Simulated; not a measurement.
# SbBa2O6La, PBE with spin-orbit coupling: a self-consistent calculation at fixed positions

Program: an electronic-structure code (development build), plane waves with its own PAW datasets. The cell is a known structure type with other elements put in, then strained and with its atoms displaced. It was generated, and needn't be a real material.

## Input

Lengths are in Å, energies in eV and positions fractional. Keys for the starting density, mixing and convergence are left out.

```yaml
crystal:
  lattice:
    - [0.03464, 4.617705, 4.135614]
    - [4.351235, 0.094592, 4.075663]
    - [4.425658, 4.632177, 0.020169]
  atoms:
    - { symbol: Sb, position: [0.000363, 0.990904, 0.997573] }
    - { symbol: Ba, position: [0.248285, 0.253106, 0.247502] }
    - { symbol: Ba, position: [0.75733, 0.754468, 0.747065] }
    - { symbol: O, position: [0.769393, 0.219523, 0.245515] }
    - { symbol: O, position: [0.241779, 0.762074, 0.238262] }
    - { symbol: O, position: [0.234958, 0.762295, 0.756417] }
    - { symbol: O, position: [0.765232, 0.222157, 0.774199] }
    - { symbol: O, position: [0.237563, 0.242937, 0.768045] }
    - { symbol: O, position: [0.763723, 0.766103, 0.241196] }
    - { symbol: La, position: [0.485307, 0.517259, 0.497703] }
kpoints:
  mp_grid: { grid: [4, 4, 4], shift: [0.5, 0.0, 0.5] }
magnetization:
  noncollinear: true
  spin_orbit: true
scf:
  occupations: { method: cold, width: 0.1071 }
hamiltonian:
  pseudopotentials: { kind: paw_fr }
  xc: pbe
basis:
  ecutwfc: 420
```

## Result

- Free energy: -28065.3492 eV per cell, -2806.5349 eV per atom (its zero depends on the PAW datasets)
- Energy extrapolated to zero smearing: -28065.3492 eV per cell
- Valence electrons: 82
- k-points at the start of the run: 32
- Spin: spinor wavefunctions, with every site's spin moment under 0.01 μB

Electrons near each atom are the smooth valence density's integral over a sphere (radii in Å: Sb 1.40, Ba 1.40, O 0.95, La 1.40). The spheres may overlap, only waves up to 11 Å⁻¹ are summed, and the values aren't ionic charges.

| Atom | Electrons |
|---|---|
| Sb 1 | 13.68 |
| Ba 2 | 7.32 |
| Ba 3 | 7.33 |
| O 4 | 5.64 |
| O 5 | 5.63 |
| O 6 | 5.70 |
| O 7 | 5.63 |
| O 8 | 5.73 |
| O 9 | 5.79 |
| La 10 | 8.63 |

Long-wave Fourier components of the smooth valence density, as its integral over the cell times exp(-iG·r), in electrons:

| h k l | d, Å | Re | Im |
|---|---|---|---|
| 1 1 1 | 5.057 | 6.09 | 0.76 |
| 0 0 1 | 5.028 | 6.95 | -0.03 |
| 1 0 0 | 5.014 | 7.73 | -0.70 |
| 0 1 0 | 4.919 | 8.16 | 1.51 |
| 1 0 1 | 4.576 | 17.2 | 0.97 |
| 0 1 1 | 4.370 | 17.1 | -0.80 |
| 1 1 0 | 4.095 | 16.9 | 2.02 |
| 1 1 2 | 3.200 | 11.9 | 0.11 |
| 1 -1 0 | 3.122 | 11.7 | 1.93 |
| 2 1 1 | 3.080 | 11.2 | 1.83 |
| 0 1 -1 | 3.023 | 11.0 | -0.66 |
| 1 0 -1 | 3.003 | 10.8 | -0.07 |
| 1 2 1 | 2.974 | 10.6 | 0.63 |
| 2 1 2 | 2.748 | 3.30 | 0.41 |

This state isn't known to be the ground state.
